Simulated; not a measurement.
# Rh3Nb, PBE: a self-consistent calculation at fixed positions

Program: an electronic-structure code (development build), plane waves with its own PAW datasets. The cell is a known structure type with other elements put in, at an estimated volume. It was generated, and needn't be a real material.

## Input

Lengths are in Å, energies in eV and positions fractional. Keys for the starting density, mixing and convergence are left out.

```yaml
crystal:
  lattice:
    - [3.78790019, 0.0, 0.0]
    - [0.0, 3.78790019, 0.0]
    - [0.0, 0.0, 3.78790019]
  atoms:
    - { symbol: Rh, position: [0.0, 0.5, 0.5] }
    - { symbol: Rh, position: [0.5, 0.0, 0.5] }
    - { symbol: Rh, position: [0.5, 0.5, 0.0] }
    - { symbol: Nb, position: [0.0, 0.0, 0.0] }
kpoints:
  mp_grid: { grid: [5, 5, 5], shift: [0.0, 0.0, 0.0] }
magnetization:
  spin_polarized: false
scf:
  occupations: { method: fermi_dirac, width: 0.0181 }
  lower_state_search: "off"
hamiltonian:
  pseudopotentials: { kind: paw }
  xc: pbe
basis:
  ecutwfc: 420
```

## Result

- Free energy: -23762.7195 eV per cell, -5940.6799 eV per atom (its zero depends on the PAW datasets)
- Energy extrapolated to zero smearing: -23762.7145 eV per cell
- Valence electrons: 64
- k-points at the start of the run: 10
- Spin: not polarised

Electrons near each atom are the smooth valence density's integral over a sphere (radii in Å: Rh 1.40, Nb 1.40). The spheres may overlap, only waves up to 11 Å⁻¹ are summed, and the values aren't ionic charges.

| Atom | Electrons |
|---|---|
| Rh 1 | 16.69 |
| Rh 2 | 16.69 |
| Rh 3 | 16.69 |
| Nb 4 | 11.67 |

Long-wave Fourier components of the smooth valence density, as its integral over the cell times exp(-iG·r), in electrons:

| h k l | d, Å | Re | Im |
|---|---|---|---|
| 0 0 1 | 3.788 | -4.18 | 0.00 |
| 0 1 0 | 3.788 | -4.18 | 0.00 |
| 1 0 0 | 3.788 | -4.18 | 0.00 |
| 0 1 1 | 2.678 | -3.75 | 0.00 |
| 0 1 -1 | 2.678 | -3.75 | 0.00 |
| 1 0 1 | 2.678 | -3.75 | 0.00 |
| 1 0 -1 | 2.678 | -3.75 | 0.00 |
| 1 1 0 | 2.678 | -3.75 | 0.00 |
| 1 -1 0 | 2.678 | -3.75 | 0.00 |
| 1 1 1 | 2.187 | 27.0 | 0.00 |
| 1 1 -1 | 2.187 | 27.0 | 0.00 |
| 1 -1 1 | 2.187 | 27.0 | 0.00 |
| 1 -1 -1 | 2.187 | 27.0 | 0.00 |
| 0 0 2 | 1.894 | 21.5 | 0.00 |

This state isn't known to be the ground state.
